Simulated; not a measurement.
# MnCl2, r2SCANh: a self-consistent calculation at fixed positions

Program: an electronic-structure code (development build), plane waves with its own PAW datasets. The cell is a known structure type with other elements put in, then strained and with its atoms displaced. It was generated, and needn't be a real material.

## Input

Lengths are in Å, energies in eV and positions fractional. Keys for the starting density, mixing and convergence are left out.

```yaml
crystal:
  lattice:
    - [1.144721, -3.624663, 0.011244]
    - [-0.048488, 1.998292, -3.195109]
    - [6.098408, 0.037142, 0.115116]
  atoms:
    - { symbol: Mn, position: [0.012068, 0.00627, 0.001361], spin: 4.5 }
    - { symbol: Cl, position: [0.522913, 0.787416, 0.752516], spin: 0.0 }
    - { symbol: Cl, position: [0.445056, 0.227864, 0.256193], spin: 0.0 }
kpoints:
  mp_grid: { grid: [4, 3, 2], shift: [0, 0, 0] }
magnetization:
  spin_polarized: true
scf:
  occupations: { method: fermi_dirac, width: 0.0391 }
hamiltonian:
  pseudopotentials: { kind: paw }
  xc: r2scanh
basis:
  ecutwfc: 500
```

## Result

The hybrid ran on the mesh above. Its free energy and density were then corrected to a 6×6×3 mesh, by adding the change that an r2SCAN run showed between the two meshes.

- Free energy: -6075.3092 eV per cell, -2025.1031 eV per atom (its zero depends on the PAW datasets)
- Valence electrons: 29
- k-points at the start of the run: 14
- Spin: collinear
- Total spin moment of the cell: about 5.0 μB

Electrons near each atom are the smooth valence density's integral over a sphere (radii in Å: Mn 1.40, Cl 1.28). The spheres may overlap, only waves up to 11 Å⁻¹ are summed, and the values aren't ionic charges. The spin moments are the program's own, from other spheres that don't overlap.

| Atom | Electrons | Spin moment, μB |
|---|---|---|
| Mn 1 | 13.74 | 4.45 |
| Cl 2 | 6.25 | 0.08 |
| Cl 3 | 6.25 | 0.07 |

Long-wave Fourier components of the smooth valence density, as the integral over the cell of the density times exp(-iG·r), in electrons:

| h k l | d, Å | Re | Im |
|---|---|---|---|
| 0 0 1 | 5.759 | 13.0 | -0.12 |
| 1 -1 0 | 3.231 | 11.1 | -0.33 |
| 0 1 0 | 3.199 | 12.0 | -0.49 |
| 1 0 1 | 3.190 | 8.75 | -1.04 |
| 1 0 0 | 3.084 | 3.31 | -1.53 |
| 1 -1 1 | 3.078 | 3.18 | -1.37 |
| 0 1 1 | 2.998 | 3.39 | 0.03 |
| 0 0 2 | 2.879 | 3.49 | 0.19 |
| 0 1 -1 | 2.631 | 15.1 | -0.41 |
| 1 -1 -1 | 2.614 | 15.0 | 0.71 |
| 1 0 2 | 2.567 | 14.5 | -0.62 |
| 1 0 -1 | 2.409 | 10.0 | -0.47 |
| 1 -1 2 | 2.386 | 8.57 | -0.51 |
| 0 1 2 | 2.324 | 7.85 | -0.40 |

This state isn't known to be the ground state. The atoms' spin moments are those before the correction to the finer mesh.
